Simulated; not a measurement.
# O4V4Cs4, r2SCAN +U: a self-consistent calculation at fixed positions

Program: an electronic-structure code (development build), plane waves with its own PAW datasets. The cell is a known structure type with other elements put in, at an estimated volume. It was generated, and needn't be a real material.

## Input

Lengths are in Å, energies in eV and positions fractional. Keys for the starting density, mixing and convergence are left out.

```yaml
crystal:
  lattice:
    - [5.92813737, 0.0, 0.0]
    - [5.92813837, -10.28857068, 0.0]
    - [0.0, 0.0, -5.11112235]
  atoms:
    - { symbol: O, position: [0.8739, 0.1261, 0.75] }
    - { symbol: O, position: [0.8739, 0.6261, 0.75] }
    - { symbol: O, position: [0.1261, 0.3739, 0.25] }
    - { symbol: O, position: [0.1261, 0.8739, 0.25] }
    - { symbol: V, position: [0.0, 0.0, 0.0], spin: 2.0 }
    - { symbol: V, position: [0.0, 0.5, 0.0], spin: 2.0 }
    - { symbol: V, position: [0.0, 0.0, 0.5], spin: 2.0 }
    - { symbol: V, position: [0.0, 0.5, 0.5], spin: 2.0 }
    - { symbol: Cs, position: [0.3285, 0.1715, 0.75] }
    - { symbol: Cs, position: [0.3285, 0.6715, 0.75] }
    - { symbol: Cs, position: [0.6715, 0.3285, 0.25] }
    - { symbol: Cs, position: [0.6715, 0.8285, 0.25] }
kpoints:
  mp_grid: { grid: [4, 2, 4], shift: [0.0, 0.0, 0.0] }
magnetization:
  spin_polarized: true
scf:
  occupations: { method: fermi_dirac }
  lower_state_search: full
hamiltonian:
  pseudopotentials: { kind: paw }
  xc: r2scan
  hubbard:
    projectors: all-electron-ortho-atomic
    sites: [{ species: V, l: d, u_eff: 6.06 }]
basis:
  ecutwfc: 500
```

## Result

- Free energy: -36676.1233 eV per cell, -3056.3436 eV per atom (its zero depends on the PAW datasets)
- Energy extrapolated to zero smearing: -36676.1215 eV per cell
- Valence electrons: 112
- k-points at the start of the run: 20 (the crystal's symmetry wasn't imposed)
- Spin: collinear
- Total spin moment of the cell: about 0.0 μB

Electrons near each atom are the smooth valence density's integral over a sphere (radii in Å: O 0.95, V 1.40, Cs 1.40). The spheres may overlap, only waves up to 11 Å⁻¹ are summed, and the values aren't ionic charges. The spin moments are the program's own, from other spheres that don't overlap.

| Atom | Electrons | Spin moment, μB |
|---|---|---|
| O 1 | 5.85 | 0.00 |
| O 2 | 5.85 | 0.00 |
| O 3 | 5.85 | 0.00 |
| O 4 | 5.85 | 0.00 |
| V 5 | 12.97 | -1.96 |
| V 6 | 12.97 | 1.96 |
| V 7 | 12.97 | 1.96 |
| V 8 | 12.97 | -1.96 |
| Cs 9 | 6.70 | 0.00 |
| Cs 10 | 6.70 | 0.00 |
| Cs 11 | 6.70 | 0.00 |
| Cs 12 | 6.70 | 0.00 |

Long-wave Fourier components of the smooth valence density, as its integral over the cell times exp(-iG·r), in electrons:

| h k l | d, Å | Re | Im |
|---|---|---|---|
| 0 2 0 | 5.144 | 30.1 | 0.00 |
| 1 2 0 | 5.136 | 48.5 | 0.00 |
| 1 0 0 | 5.136 | 48.5 | 0.00 |
| 0 2 1 | 3.626 | 34.0 | 0.00 |
| 0 2 -1 | 3.626 | -34.0 | 0.00 |
| 1 2 1 | 3.623 | -0.03 | 0.00 |
| 1 2 -1 | 3.623 | 0.03 | 0.00 |
| 1 0 1 | 3.623 | 0.03 | 0.00 |
| 1 0 -1 | 3.623 | -0.03 | 0.00 |
| 1 4 0 | 2.969 | 31.7 | 0.00 |
| 1 -2 0 | 2.969 | 31.7 | 0.00 |
| 2 2 0 | 2.964 | 63.5 | 0.00 |
| 0 4 0 | 2.572 | 10.5 | 0.00 |
| 2 4 0 | 2.568 | 25.3 | 0.00 |

This state isn't known to be the ground state.
